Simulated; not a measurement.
# Ir4As4S4, a composed functional: a self-consistent calculation at fixed positions

Program: an electronic-structure code (development build), plane waves with its own PAW datasets. The cell is a slab in vacuum. It was generated, and needn't be a real material.

## Input

Lengths are in Å, energies in eV and positions fractional. Keys for the starting density, mixing and convergence are left out.

```yaml
crystal:
  lattice:
    - [5.595371, 0.0, 0.0]
    - [-0.182501, 5.971975, 0.0]
    - [0.0, 0.0, 21.2298248]
  atoms:
    - { symbol: Ir, position: [0.983011, 0.768217, 0.56773914] }
    - { symbol: Ir, position: [0.498913, 0.29634, 0.56536221] }
    - { symbol: Ir, position: [0.497212, 0.747536, 0.4351636] }
    - { symbol: Ir, position: [0.991292, 0.271856, 0.43612607] }
    - { symbol: As, position: [0.615015, 0.133128, 0.46486588] }
    - { symbol: As, position: [0.125589, 0.887693, 0.40038013] }
    - { symbol: As, position: [0.118883, 0.163461, 0.53531729] }
    - { symbol: As, position: [0.613526, 0.909506, 0.59751733] }
    - { symbol: S, position: [0.370246, 0.368062, 0.40469176] }
    - { symbol: S, position: [0.866502, 0.643263, 0.46653593] }
    - { symbol: S, position: [0.885017, 0.394628, 0.59961987] }
    - { symbol: S, position: [0.383842, 0.642203, 0.53653535] }
kpoints:
  mp_grid: { grid: [3, 3, 1], shift: [0.0, 0.0, 0.0] }
magnetization:
  spin_polarized: false
scf:
  occupations: { method: fermi_dirac }
  lower_state_search: "off"
hamiltonian:
  pseudopotentials: { kind: paw }
  xc: { exchange: { pbe: 0.78, b88: 0.22 }, correlation: pbe }
efield:
  axis: 3
  dipole_correction: true
basis:
  ecutwfc: 420
```

## Result

- Free energy: -70821.6569 eV per cell, -5901.8047 eV per atom (its zero depends on the PAW datasets)
- Energy extrapolated to zero smearing: -70821.5800 eV per cell
- Valence electrons: 152
- k-points at the start of the run: 5
- Spin: not polarised

Electrons near each atom are the smooth valence density's integral over a sphere (radii in Å: Ir 1.40, As 1.40, S 1.32). The spheres may overlap, only waves up to 11 Å⁻¹ are summed, and the values aren't ionic charges.

| Atom | Electrons |
|---|---|
| Ir 1 | 16.12 |
| Ir 2 | 16.32 |
| Ir 3 | 16.24 |
| Ir 4 | 16.32 |
| As 5 | 14.47 |
| As 6 | 14.09 |
| As 7 | 14.50 |
| As 8 | 14.19 |
| S 9 | 5.50 |
| S 10 | 5.59 |
| S 11 | 5.48 |
| S 12 | 5.63 |

Long-wave Fourier components of the smooth valence density, as the integral over the cell of the density times exp(-iG·r), in electrons:

| h k l | d, Å | Re | Im |
|---|---|---|---|
| 0 0 1 | 21.230 | -136 | 0.53 |
| 0 0 2 | 10.615 | 93.4 | -0.81 |
| 0 0 3 | 7.077 | -39.5 | 0.73 |
| 0 1 0 | 5.972 | 19.2 | -3.89 |
| 0 1 1 | 5.749 | -16.0 | 4.94 |
| 0 1 -1 | 5.749 | -17.4 | 5.93 |
| 1 0 0 | 5.593 | -1.02 | 1.05 |
| 1 0 1 | 5.408 | -8.09 | -5.20 |
| 1 0 -1 | 5.408 | 10.3 | 3.02 |
| 0 0 4 | 5.308 | -9.23 | -0.29 |
| 0 1 2 | 5.205 | 9.01 | -8.54 |
| 0 1 -2 | 5.205 | 11.1 | -10.1 |
| 1 0 2 | 4.948 | 11.7 | 6.92 |
| 1 0 -2 | 4.948 | -14.1 | -4.60 |

This state isn't known to be the ground state.
